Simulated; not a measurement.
# Cr4P4, RPBE: a self-consistent calculation at fixed positions

Program: an electronic-structure code (development build), plane waves with its own PAW datasets. The cell is strained, with displaced atoms. It was generated, and needn't be a real material.

## Input

Lengths are in Å, energies in eV and positions fractional. Keys for the starting density, mixing and convergence are left out.

```yaml
crystal:
  lattice:
    - [5.885288, 0.053589, -0.014304]
    - [0.048411, 5.359845, -0.005748]
    - [-0.007537, -0.003353, 3.110866]
  atoms:
    - { symbol: Cr, position: [0.146, 0.99806, 0.30233] }
    - { symbol: Cr, position: [0.830255, 0.994079, 0.758096] }
    - { symbol: Cr, position: [0.659526, 0.514648, 0.75316] }
    - { symbol: Cr, position: [0.337805, 0.515279, 0.220357] }
    - { symbol: P, position: [0.631975, 0.208908, 0.252449] }
    - { symbol: P, position: [0.328177, 0.826196, 0.780314] }
    - { symbol: P, position: [0.147263, 0.266202, 0.753986] }
    - { symbol: P, position: [0.873231, 0.683767, 0.302283] }
kpoints:
  mp_grid: { grid: [3, 4, 6], shift: [0.0, 0.5, 0.0] }
magnetization:
  spin_polarized: false
scf:
  occupations: { method: fermi_dirac }
  lower_state_search: "off"
hamiltonian:
  pseudopotentials: { kind: paw }
  xc: rpbe
basis:
  ecutwfc: 420
```

## Result

- Free energy: -16563.7957 eV per cell, -2070.4745 eV per atom (its zero depends on the PAW datasets)
- Energy extrapolated to zero smearing: -16563.6683 eV per cell
- Valence electrons: 76
- k-points at the start of the run: 36
- Spin: not polarised

Electrons near each atom are the smooth valence density's integral over a sphere (radii in Å: Cr 1.40, P 1.39). The spheres may overlap, only waves up to 11 Å⁻¹ are summed, and the values aren't ionic charges.

| Atom | Electrons |
|---|---|
| Cr 1 | 15.00 |
| Cr 2 | 14.30 |
| Cr 3 | 14.32 |
| Cr 4 | 14.17 |
| P 5 | 5.14 |
| P 6 | 5.47 |
| P 7 | 5.39 |
| P 8 | 5.26 |

Long-wave Fourier components of the smooth valence density, as the integral over the cell of the density times exp(-iG·r), in electrons:

| h k l | d, Å | Re | Im |
|---|---|---|---|
| 1 0 0 | 5.885 | 0.96 | 0.04 |
| 0 1 0 | 5.359 | 0.90 | 2.33 |
| 1 1 0 | 3.998 | 21.6 | -0.33 |
| 1 -1 0 | 3.927 | 21.6 | -0.17 |
| 0 0 1 | 3.111 | -0.94 | 0.71 |
| 2 0 0 | 2.942 | -17.1 | -1.51 |
| 1 0 -1 | 2.756 | 21.9 | 1.59 |
| 1 0 1 | 2.745 | -27.8 | -0.02 |
| 0 1 -1 | 2.693 | -3.82 | -0.94 |
| 0 1 1 | 2.688 | -4.14 | 0.85 |
| 0 2 0 | 2.680 | 30.2 | -2.66 |
| 2 1 0 | 2.599 | -4.24 | -2.31 |
| 2 -1 0 | 2.560 | 4.63 | -0.06 |
| 1 1 -1 | 2.461 | -2.81 | 5.39 |

This state isn't known to be the ground state. Spin polarisation was switched off, and a magnetic state may lie much lower.
